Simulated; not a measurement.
# Tl4Pd2Sr2, HSE06: a self-consistent calculation at fixed positions

Program: an electronic-structure code (development build), plane waves with its own PAW datasets. The cell is strained, with displaced atoms. It was generated, and needn't be a real material.

## Input

Lengths are in Å, energies in eV and positions fractional. Keys for the starting density, mixing and convergence are left out.

```yaml
crystal:
  lattice:
    - [4.631808, -0.090157, 0.074374]
    - [2.426274, -5.299952, 0.077636]
    - [-0.134786, 0.05988, -7.865601]
  atoms:
    - { symbol: Tl, position: [0.210862, 0.698229, 0.449908] }
    - { symbol: Tl, position: [0.894435, 0.319407, 0.958559] }
    - { symbol: Tl, position: [0.897037, 0.312323, 0.552298] }
    - { symbol: Tl, position: [0.124036, 0.751918, 0.058836] }
    - { symbol: Pd, position: [0.28261, 0.420469, 0.776572] }
    - { symbol: Pd, position: [0.640756, 0.552274, 0.245377] }
    - { symbol: Sr, position: [0.426435, 0.110575, 0.24602] }
    - { symbol: Sr, position: [0.502897, 0.91636, 0.746174] }
kpoints:
  mp_grid: { grid: [3, 2, 2], shift: [0, 0, 0] }
magnetization:
  spin_polarized: false
scf:
  occupations: { method: fermi_dirac, width: 0.0326 }
hamiltonian:
  pseudopotentials: { kind: paw }
  xc: hse06
basis:
  ecutwfc: 420
```

## Result

The hybrid ran on the mesh above. Its free energy and density were then corrected to a 4×4×3 mesh, by adding the change that a PBE run showed between the two meshes.

- Free energy: -66836.9371 eV per cell, -8354.6171 eV per atom (its zero depends on the PAW datasets)
- Valence electrons: 108
- k-points at the start of the run: 8
- Spin: not polarised

Electrons near each atom are the smooth valence density's integral over a sphere (radii in Å: Tl 1.40, Pd 1.40, Sr 1.40). The spheres may overlap, only waves up to 11 Å⁻¹ are summed, and the values aren't ionic charges.

| Atom | Electrons |
|---|---|
| Tl 1 | 11.48 |
| Tl 2 | 11.49 |
| Tl 3 | 11.42 |
| Tl 4 | 11.45 |
| Pd 5 | 17.46 |
| Pd 6 | 17.61 |
| Sr 7 | 8.09 |
| Sr 8 | 8.13 |

Long-wave Fourier components of the smooth valence density, as its integral over the cell times exp(-iG·r), in electrons:

| h k l | d, Å | Re | Im |
|---|---|---|---|
| 0 0 1 | 7.862 | 3.33 | -1.28 |
| 0 1 0 | 5.251 | -27.9 | -2.29 |
| 0 1 -1 | 4.396 | -15.4 | -1.46 |
| 0 1 1 | 4.338 | 15.3 | -0.42 |
| 1 1 0 | 4.298 | 7.95 | -7.92 |
| 1 0 0 | 4.173 | -0.60 | -9.84 |
| 0 0 2 | 3.931 | -10.9 | 1.39 |
| 1 1 -1 | 3.830 | 11.2 | 14.4 |
| 1 0 -1 | 3.723 | -10.3 | -5.83 |
| 1 1 1 | 3.715 | -14.9 | -8.39 |
| 1 0 1 | 3.650 | 16.1 | 6.78 |
| 0 1 -2 | 3.169 | 4.85 | 6.69 |
| 0 1 2 | 3.126 | 9.12 | -2.31 |
| 1 1 -2 | 2.955 | 22.4 | -1.80 |

This state isn't known to be the ground state.
